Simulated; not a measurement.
# O8K4As4, a composed functional: a self-consistent calculation at fixed positions

Program: an electronic-structure code (development build), plane waves with its own PAW datasets. The cell is a slab in vacuum. It was generated, and needn't be a real material.

## Input

Lengths are in Å, energies in eV and positions fractional. Keys for the starting density, mixing and convergence are left out.

```yaml
crystal:
  lattice:
    - [5.589467, 0.0, 0.0]
    - [0.0165, -7.719003, 0.0]
    - [0.0, 0.0, 22.44780269]
  atoms:
    - { symbol: O, position: [0.228112, 0.063722, 0.59459812] }
    - { symbol: O, position: [0.747096, 0.935334, 0.40358057] }
    - { symbol: O, position: [0.725076, 0.452613, 0.59575198] }
    - { symbol: O, position: [0.236303, 0.553479, 0.40663228] }
    - { symbol: K, position: [0.210177, 0.399165, 0.62134379] }
    - { symbol: K, position: [0.741004, 0.595313, 0.37865622] }
    - { symbol: K, position: [0.713843, 0.107956, 0.61952395] }
    - { symbol: K, position: [0.237609, 0.911993, 0.37902563] }
    - { symbol: O, position: [0.984576, 0.757295, 0.58574766] }
    - { symbol: O, position: [0.495903, 0.253949, 0.40966853] }
    - { symbol: O, position: [0.988708, 0.250323, 0.41000998] }
    - { symbol: O, position: [0.466936, 0.75726, 0.58723488] }
    - { symbol: As, position: [0.229397, 0.871937, 0.55060336] }
    - { symbol: As, position: [0.742489, 0.136204, 0.4504622] }
    - { symbol: As, position: [0.720712, 0.637061, 0.55082044] }
    - { symbol: As, position: [0.241703, 0.370997, 0.45377294] }
kpoints:
  mp_grid: { grid: [3, 3, 1], shift: [0.5, 0.0, 0.0] }
magnetization:
  spin_polarized: false
scf:
  occupations: { method: gaussian, width: 0.0186 }
  lower_state_search: "off"
hamiltonian:
  pseudopotentials: { kind: paw }
  xc:
    exchange: { pbe: { weight: 1.0, kappa: 1.221, mu: 0.2017 } }
    correlation: lda
efield:
  axis: 3
  dipole_correction: true
  amplitude: 0.242
basis:
  ecutwfc: 420
```

## Result

- Free energy: -30381.2550 eV per cell, -1898.8284 eV per atom (its zero depends on the PAW datasets)
- Energy extrapolated to zero smearing: -30381.2550 eV per cell
- Valence electrons: 144
- k-points at the start of the run: 5
- Spin: not polarised

Electrons near each atom are the smooth valence density's integral over a sphere (radii in Å: O 0.95, K 1.40, As 1.40). The spheres may overlap, only waves up to 11 Å⁻¹ are summed, and the values aren't ionic charges.

| Atom | Electrons |
|---|---|
| O 1 | 5.69 |
| O 2 | 5.61 |
| O 3 | 5.70 |
| O 4 | 5.68 |
| K 5 | 7.82 |
| K 6 | 7.82 |
| K 7 | 7.82 |
| K 8 | 7.81 |
| O 9 | 5.75 |
| O 10 | 5.68 |
| O 11 | 5.69 |
| O 12 | 5.78 |
| As 13 | 15.13 |
| As 14 | 14.59 |
| As 15 | 14.82 |
| As 16 | 14.59 |

Long-wave Fourier components of the smooth valence density, as its integral over the cell times exp(-iG·r), in electrons:

| h k l | d, Å | Re | Im |
|---|---|---|---|
| 0 0 1 | 22.448 | -123 | 0.14 |
| 0 0 2 | 11.224 | 68.2 | -0.50 |
| 0 1 0 | 7.719 | 0.21 | -0.77 |
| 0 0 3 | 7.483 | -4.91 | 1.04 |
| 0 1 1 | 7.300 | -7.85 | 0.52 |
| 0 1 -1 | 7.300 | 7.51 | 0.52 |
| 0 1 2 | 6.360 | 18.4 | -0.24 |
| 0 1 -2 | 6.360 | -18.3 | 0.34 |
| 0 0 4 | 5.612 | -42.7 | -1.48 |
| 1 0 0 | 5.590 | 0.06 | -0.41 |
| 1 0 1 | 5.424 | 0.93 | 0.05 |
| 1 0 -1 | 5.424 | -0.88 | 0.95 |
| 0 1 3 | 5.373 | -31.4 | 0.44 |
| 0 1 -3 | 5.373 | 31.9 | -1.40 |

This state isn't known to be the ground state.
